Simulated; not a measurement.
# Sr4Fe2F2O6, PBEsol +U: a self-consistent calculation at fixed positions

Program: an electronic-structure code (development build), plane waves with its own PAW datasets. The cell matches entry 4511818 of the Crystallography Open Database, at 0.999 times its volume per atom.

## Input

Lengths are in Å, energies in eV and positions fractional. Keys for the starting density, mixing and convergence are left out.

```yaml
crystal:
  lattice:
    - [3.86348648, 0.0, 0.0]
    - [0.0, 3.86348648, 0.0]
    - [0.0, 0.0, 13.16468721]
  atoms:
    - { symbol: Sr, position: [0.25, 0.25, 0.1219] }
    - { symbol: Sr, position: [0.75, 0.75, 0.8781] }
    - { symbol: Sr, position: [0.25, 0.25, 0.39498] }
    - { symbol: Sr, position: [0.75, 0.75, 0.60502] }
    - { symbol: Fe, position: [0.75, 0.75, 0.27216] }
    - { symbol: Fe, position: [0.25, 0.25, 0.72784] }
    - { symbol: F, position: [0.75, 0.75, 0.0674] }
    - { symbol: F, position: [0.25, 0.25, 0.9326] }
    - { symbol: O, position: [0.25, 0.75, 0.2461] }
    - { symbol: O, position: [0.75, 0.25, 0.2461] }
    - { symbol: O, position: [0.75, 0.25, 0.7539] }
    - { symbol: O, position: [0.25, 0.75, 0.7539] }
    - { symbol: O, position: [0.75, 0.75, 0.4188] }
    - { symbol: O, position: [0.25, 0.25, 0.5812] }
  symmetry: { detect: false, time_reversal: true }
kpoints:
  mp_grid: { grid: [5, 5, 2], shift: [0.0, 0.0, 0.0] }
magnetization:
  spin_polarized: true
scf:
  occupations: { method: fermi_dirac, width: 0.0234 }
  lower_state_search: "off"
hamiltonian:
  pseudopotentials: { kind: paw }
  xc: pbesol
  hubbard:
    projectors: all-electron-ortho-atomic
    sites: [{ species: Fe, l: d, u_eff: 1.07 }]
basis:
  ecutwfc: 420
```

## Result

- Free energy: -27846.3824 eV per cell, -1989.0273 eV per atom (its zero depends on the PAW datasets)
- Energy extrapolated to zero smearing: -27846.3803 eV per cell
- Valence electrons: 122
- k-points at the start of the run: 26
- Spin: collinear
- Total spin moment of the cell: about 0.0 μB

Electrons near each atom are the smooth valence density's integral over a sphere (radii in Å: Sr 1.40, Fe 1.40, F 0.96, O 0.95). The spheres may overlap, only waves up to 11 Å⁻¹ are summed, and the values aren't ionic charges. The spin moments are the program's own, from other spheres that don't overlap.

| Atom | Electrons | Spin moment, μB |
|---|---|---|
| Sr 1 | 8.09 | 0.00 |
| Sr 2 | 8.09 | 0.00 |
| Sr 3 | 8.10 | 0.01 |
| Sr 4 | 8.10 | -0.01 |
| Fe 5 | 16.17 | -3.51 |
| Fe 6 | 16.17 | 3.51 |
| F 7 | 6.67 | -0.01 |
| F 8 | 6.67 | 0.01 |
| O 9 | 5.69 | -0.20 |
| O 10 | 5.69 | -0.20 |
| O 11 | 5.69 | 0.20 |
| O 12 | 5.69 | 0.20 |
| O 13 | 5.62 | -0.22 |
| O 14 | 5.62 | 0.22 |

Long-wave Fourier components of the smooth valence density, as its integral over the cell times exp(-iG·r), in electrons:

| h k l | d, Å | Re | Im |
|---|---|---|---|
| 0 0 1 | 13.165 | -2.85 | 0.00 |
| 0 0 2 | 6.582 | -31.5 | 0.00 |
| 0 0 3 | 4.388 | 8.88 | 0.00 |
| 0 1 1 | 3.707 | 19.3 | 0.00 |
| 0 1 -1 | 3.707 | -19.3 | 0.00 |
| 1 0 1 | 3.707 | 19.3 | 0.00 |
| 1 0 -1 | 3.707 | -19.3 | 0.00 |
| 0 1 2 | 3.332 | -6.41 | 0.00 |
| 0 1 -2 | 3.332 | 6.41 | 0.00 |
| 1 0 2 | 3.332 | -6.41 | 0.00 |
| 1 0 -2 | 3.332 | 6.41 | 0.00 |
| 0 0 4 | 3.291 | 13.9 | 0.00 |
| 0 1 3 | 2.900 | -15.8 | 0.00 |
| 0 1 -3 | 2.900 | 15.8 | 0.00 |

This state isn't known to be the ground state.
